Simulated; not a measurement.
# Mn2Cl4, r2SCAN0: a self-consistent calculation at fixed positions

Program: an electronic-structure code (development build), plane waves with its own PAW datasets. The cell is a known structure type with other elements put in, then strained and with its atoms displaced. It was generated, and needn't be a real material.

## Input

Lengths are in Å, energies in eV and positions fractional. Keys for the starting density, mixing and convergence are left out.

```yaml
crystal:
  lattice:
    - [6.209398, -0.020814, 0.003203]
    - [-0.021756, 6.489123, 0.00048]
    - [0.002111, 0.000303, 4.101985]
  atoms:
    - { symbol: Mn, position: [0.001973, 0.999476, 0.001773], spin: 4.5 }
    - { symbol: Mn, position: [0.493687, 0.503314, 0.498471], spin: -4.5 }
    - { symbol: Cl, position: [0.263801, 0.340498, 0.001569] }
    - { symbol: Cl, position: [0.735703, 0.649255, 0.009375] }
    - { symbol: Cl, position: [0.763742, 0.156042, 0.498256] }
    - { symbol: Cl, position: [0.230423, 0.838292, 0.485761] }
kpoints:
  mp_grid: { grid: [2, 2, 3], shift: [0, 0, 0] }
magnetization:
  spin_polarized: true
scf:
  occupations: { method: methfessel_paxton, width: 0.0114 }
hamiltonian:
  pseudopotentials: { kind: paw }
  xc: r2scan0
basis:
  ecutwfc: 500
```

## Result

The hybrid ran on the mesh above. Its free energy and density were then corrected to a 3×3×5 mesh, by adding the change that an r2SCAN run showed between the two meshes.

- Free energy: -12148.8583 eV per cell, -2024.8097 eV per atom (its zero depends on the PAW datasets)
- Valence electrons: 58
- k-points at the start of the run: 8
- Spin: collinear
- Total spin moment of the cell: about 0.0 μB

Electrons near each atom are the smooth valence density's integral over a sphere (radii in Å: Mn 1.40, Cl 1.28). The spheres may overlap, only waves up to 11 Å⁻¹ are summed, and the values aren't ionic charges. The spin moments are the program's own, from other spheres that don't overlap.

| Atom | Electrons | Spin moment, μB |
|---|---|---|
| Mn 1 | 13.45 | 4.66 |
| Mn 2 | 13.45 | -4.66 |
| Cl 3 | 6.22 | -0.01 |
| Cl 4 | 6.21 | -0.01 |
| Cl 5 | 6.21 | 0.01 |
| Cl 6 | 6.22 | 0.01 |

Long-wave Fourier components of the smooth valence density, as the integral over the cell of the density times exp(-iG·r), in electrons:

| h k l | d, Å | Re | Im |
|---|---|---|---|
| 0 1 0 | 6.489 | -0.28 | 0.21 |
| 1 0 0 | 6.209 | 0.21 | -0.64 |
| 1 -1 0 | 4.501 | 25.1 | 0.27 |
| 1 1 0 | 4.471 | 25.4 | 0.18 |
| 0 0 1 | 4.102 | 0.01 | -1.09 |
| 0 1 1 | 3.467 | 13.1 | -0.50 |
| 0 1 -1 | 3.467 | 12.2 | -0.35 |
| 1 0 1 | 3.424 | 20.0 | 0.21 |
| 1 0 -1 | 3.421 | 20.3 | 0.30 |
| 0 2 0 | 3.244 | 15.3 | -0.67 |
| 2 0 0 | 3.105 | 6.44 | 0.28 |
| 1 -1 1 | 3.033 | 11.6 | -1.14 |
| 1 -1 -1 | 3.031 | 12.1 | -0.83 |
| 1 1 1 | 3.024 | -12.1 | -1.07 |

This state isn't known to be the ground state. The atoms' spin moments are those before the correction to the finer mesh.
